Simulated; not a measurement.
# Sc6RhTe2, r2SCAN: a self-consistent calculation at fixed positions

Program: an electronic-structure code (development build), plane waves with its own PAW datasets. The cell is strained, with displaced atoms. It was generated, and needn't be a real material.

## Input

Lengths are in Å, energies in eV and positions fractional. Keys for the starting density, mixing and convergence are left out.

```yaml
crystal:
  lattice:
    - [3.740522, 6.717849, 0.127045]
    - [-3.76259, 6.73059, 0.013753]
    - [0.056336, 0.040423, 3.955834]
  atoms:
    - { symbol: Sc, position: [0.242904, 0.780293, 0.023613] }
    - { symbol: Sc, position: [0.800622, 0.962907, 0.006519] }
    - { symbol: Sc, position: [0.996326, 0.216054, 0.050213] }
    - { symbol: Sc, position: [0.611497, 0.358424, 0.506782] }
    - { symbol: Sc, position: [0.38461, 0.028862, 0.54912] }
    - { symbol: Sc, position: [0.992483, 0.631534, 0.566207] }
    - { symbol: Rh, position: [0.993042, 0.029236, 0.555234] }
    - { symbol: Te, position: [0.291445, 0.360651, 0.961484] }
    - { symbol: Te, position: [0.678838, 0.677678, 0.979329] }
kpoints:
  mp_grid: { grid: [3, 3, 5], shift: [0.0, 0.5, 0.0] }
magnetization:
  spin_polarized: false
scf:
  occupations: { method: methfessel_paxton, width: 0.059 }
  lower_state_search: "off"
hamiltonian:
  pseudopotentials: { kind: paw }
  xc: r2scan
basis:
  ecutwfc: 500
```

## Result

- Free energy: -33254.5395 eV per cell, -3694.9488 eV per atom (its zero depends on the PAW datasets)
- Energy extrapolated to zero smearing: -33254.5404 eV per cell
- Valence electrons: 115
- k-points at the start of the run: 23
- Spin: not polarised

Electrons near each atom are the smooth valence density's integral over a sphere (radii in Å: Sc 1.40, Rh 1.40, Te 1.40). The spheres may overlap, only waves up to 11 Å⁻¹ are summed, and the values aren't ionic charges.

| Atom | Electrons |
|---|---|
| Sc 1 | 9.60 |
| Sc 2 | 9.76 |
| Sc 3 | 9.84 |
| Sc 4 | 9.44 |
| Sc 5 | 9.46 |
| Sc 6 | 9.64 |
| Rh 7 | 16.62 |
| Te 8 | 14.32 |
| Te 9 | 14.30 |

Long-wave Fourier components of the smooth valence density, as its integral over the cell times exp(-iG·r), in electrons:

| h k l | d, Å | Re | Im |
|---|---|---|---|
| 1 1 0 | 6.723 | 5.41 | 0.74 |
| 0 1 0 | 6.561 | 10.1 | -0.81 |
| 1 0 0 | 6.540 | 13.9 | -0.23 |
| 0 0 1 | 3.954 | 11.0 | 10.7 |
| 1 2 0 | 3.854 | 18.0 | -13.1 |
| 2 1 0 | 3.841 | 18.5 | 4.36 |
| 1 -1 0 | 3.750 | 22.0 | 0.35 |
| 1 1 1 | 3.439 | -14.4 | -4.60 |
| 1 0 1 | 3.438 | -3.75 | 0.06 |
| 0 1 -1 | 3.410 | -9.26 | 6.59 |
| 1 1 -1 | 3.378 | -7.52 | 2.23 |
| 0 1 1 | 3.363 | -11.2 | 8.09 |
| 2 2 0 | 3.362 | 8.62 | -5.14 |
| 1 0 -1 | 3.331 | -6.43 | -2.98 |

This state isn't known to be the ground state.
